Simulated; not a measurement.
# Sc2Cu2Sb2O2, PBE: a self-consistent calculation at fixed positions

Program: an electronic-structure code (development build), plane waves with its own PAW datasets. The cell is a known structure type with other elements put in, then strained and with its atoms displaced. It was generated, and needn't be a real material.

## Input

Lengths are in Å, energies in eV and positions fractional. Keys for the starting density, mixing and convergence are left out.

```yaml
crystal:
  lattice:
    - [3.89777, -0.009584, 0.028896]
    - [-0.009584, 3.996226, -0.031806]
    - [0.062714, -0.069028, 8.364175]
  atoms:
    - { symbol: Sc, position: [0.279839, 0.254785, 0.657073] }
    - { symbol: Sc, position: [0.737889, 0.713327, 0.302992] }
    - { symbol: Cu, position: [0.72383, 0.229596, 0.999196], spin: 1, spin_axis: [0.6633, -0.00919, 0.7483] }
    - { symbol: Cu, position: [0.259915, 0.758618, 0.995188], spin: 1, spin_axis: [0.60271, -0.72427, 0.33491] }
    - { symbol: Sb, position: [0.250696, 0.23507, 0.207522] }
    - { symbol: Sb, position: [0.739559, 0.757846, 0.813273] }
    - { symbol: O, position: [0.747477, 0.256413, 0.49248] }
    - { symbol: O, position: [0.228977, 0.733732, 0.489295] }
kpoints:
  mp_grid: { grid: [5, 5, 2], shift: [0.0, 0.5, 0.5] }
magnetization:
  noncollinear: true
  spin_orbit: false
scf:
  occupations: { method: fermi_dirac }
hamiltonian:
  pseudopotentials: { kind: paw }
  xc: pbe
basis:
  ecutwfc: 420
```

## Result

- Free energy: -31628.4453 eV per cell, -3953.5557 eV per atom (its zero depends on the PAW datasets)
- Energy extrapolated to zero smearing: -31628.3881 eV per cell
- Valence electrons: 102
- k-points at the start of the run: 25
- Spin: spinor wavefunctions, with every site's spin moment under 0.01 μB

Electrons near each atom are the smooth valence density's integral over a sphere (radii in Å: Sc 1.40, Cu 1.40, Sb 1.40, O 0.95). The spheres may overlap, only waves up to 11 Å⁻¹ are summed, and the values aren't ionic charges.

| Atom | Electrons |
|---|---|
| Sc 1 | 9.34 |
| Sc 2 | 9.45 |
| Cu 3 | 18.78 |
| Cu 4 | 18.79 |
| Sb 5 | 13.33 |
| Sb 6 | 13.40 |
| O 7 | 5.48 |
| O 8 | 5.47 |

Long-wave Fourier components of the smooth valence density, as its integral over the cell times exp(-iG·r), in electrons:

| h k l | d, Å | Re | Im |
|---|---|---|---|
| 0 0 1 | 8.363 | 25.0 | -1.74 |
| 0 0 2 | 4.181 | 16.6 | 2.25 |
| 0 1 0 | 3.996 | 1.75 | -0.02 |
| 1 0 0 | 3.897 | -5.81 | 0.02 |
| 0 1 -1 | 3.628 | 11.6 | 2.03 |
| 0 1 1 | 3.583 | -2.16 | 4.03 |
| 1 0 1 | 3.553 | -9.64 | 1.26 |
| 1 0 -1 | 3.513 | 2.68 | 3.75 |
| 0 1 -2 | 2.912 | 23.0 | -0.08 |
| 1 0 2 | 2.872 | -20.2 | -0.74 |
| 0 1 2 | 2.866 | -18.3 | -1.67 |
| 1 0 -2 | 2.830 | 17.0 | -1.47 |
| 1 -1 0 | 2.797 | -8.48 | -2.47 |
| 0 0 3 | 2.788 | 16.5 | 7.13 |

This state isn't known to be the ground state.
